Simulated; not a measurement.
# Sb3CuHf2, PBE: a self-consistent calculation at fixed positions

Program: an electronic-structure code (development build), plane waves with its own PAW datasets. The cell is disordered. It was generated, and needn't be a real material.

## Input

Lengths are in Å, energies in eV and positions fractional. Keys for the starting density, mixing and convergence are left out.

```yaml
crystal:
  lattice:
    - [5.628284, 0.174594, 0.697731]
    - [0.250083, 5.178611, -0.460901]
    - [0.151209, -0.168758, 5.222194]
  atoms:
    - { symbol: Sb, position: [0.07319, 0.128258, 0.376804] }
    - { symbol: Cu, position: [0.807238, 0.5996, 0.482603] }
    - { symbol: Hf, position: [0.002365, 0.706098, 0.955159] }
    - { symbol: Hf, position: [0.330453, 0.60871, 0.381786] }
    - { symbol: Sb, position: [0.494632, 0.902245, 0.925603] }
    - { symbol: Sb, position: [0.580649, 0.098856, 0.446104] }
kpoints:
  mp_grid: { grid: [3, 4, 4], shift: [0.5, 0.5, 0.0] }
magnetization:
  spin_polarized: false
scf:
  occupations: { method: fermi_dirac }
  lower_state_search: "off"
hamiltonian:
  pseudopotentials: { kind: paw }
  xc: pbe
basis:
  ecutwfc: 420
```

## Result

- Free energy: -57519.2429 eV per cell, -9586.5405 eV per atom (its zero depends on the PAW datasets)
- Energy extrapolated to zero smearing: -57519.1576 eV per cell
- Valence electrons: 116
- k-points at the start of the run: 24
- Spin: not polarised

Electrons near each atom are the smooth valence density's integral over a sphere (radii in Å: Sb 1.40, Cu 1.40, Hf 1.40). The spheres may overlap, only waves up to 11 Å⁻¹ are summed, and the values aren't ionic charges.

| Atom | Electrons |
|---|---|
| Sb 1 | 13.22 |
| Cu 2 | 18.52 |
| Hf 3 | 23.75 |
| Hf 4 | 23.92 |
| Sb 5 | 13.20 |
| Sb 6 | 13.24 |

Long-wave Fourier components of the smooth valence density, as its integral over the cell times exp(-iG·r), in electrons:

| h k l | d, Å | Re | Im |
|---|---|---|---|
| 1 0 0 | 5.588 | 5.52 | -3.84 |
| 0 1 0 | 5.148 | -8.87 | 36.6 |
| 0 0 1 | 5.123 | -21.5 | -17.8 |
| 1 0 1 | 4.119 | 1.52 | -1.08 |
| 1 1 0 | 3.962 | -9.83 | 11.1 |
| 0 1 -1 | 3.896 | 19.5 | 10.3 |
| 1 -1 0 | 3.632 | -13.9 | -6.76 |
| 1 0 -1 | 3.507 | 23.3 | -7.08 |
| 0 1 1 | 3.414 | 7.71 | 21.1 |
| 1 -1 1 | 3.283 | 3.84 | -18.6 |
| 1 1 1 | 3.153 | -11.2 | -1.78 |
| 1 1 -1 | 3.115 | -6.90 | 28.2 |
| 2 0 0 | 2.794 | 14.8 | 9.49 |
| 1 -1 -1 | 2.721 | -23.1 | -4.95 |

This state isn't known to be the ground state.
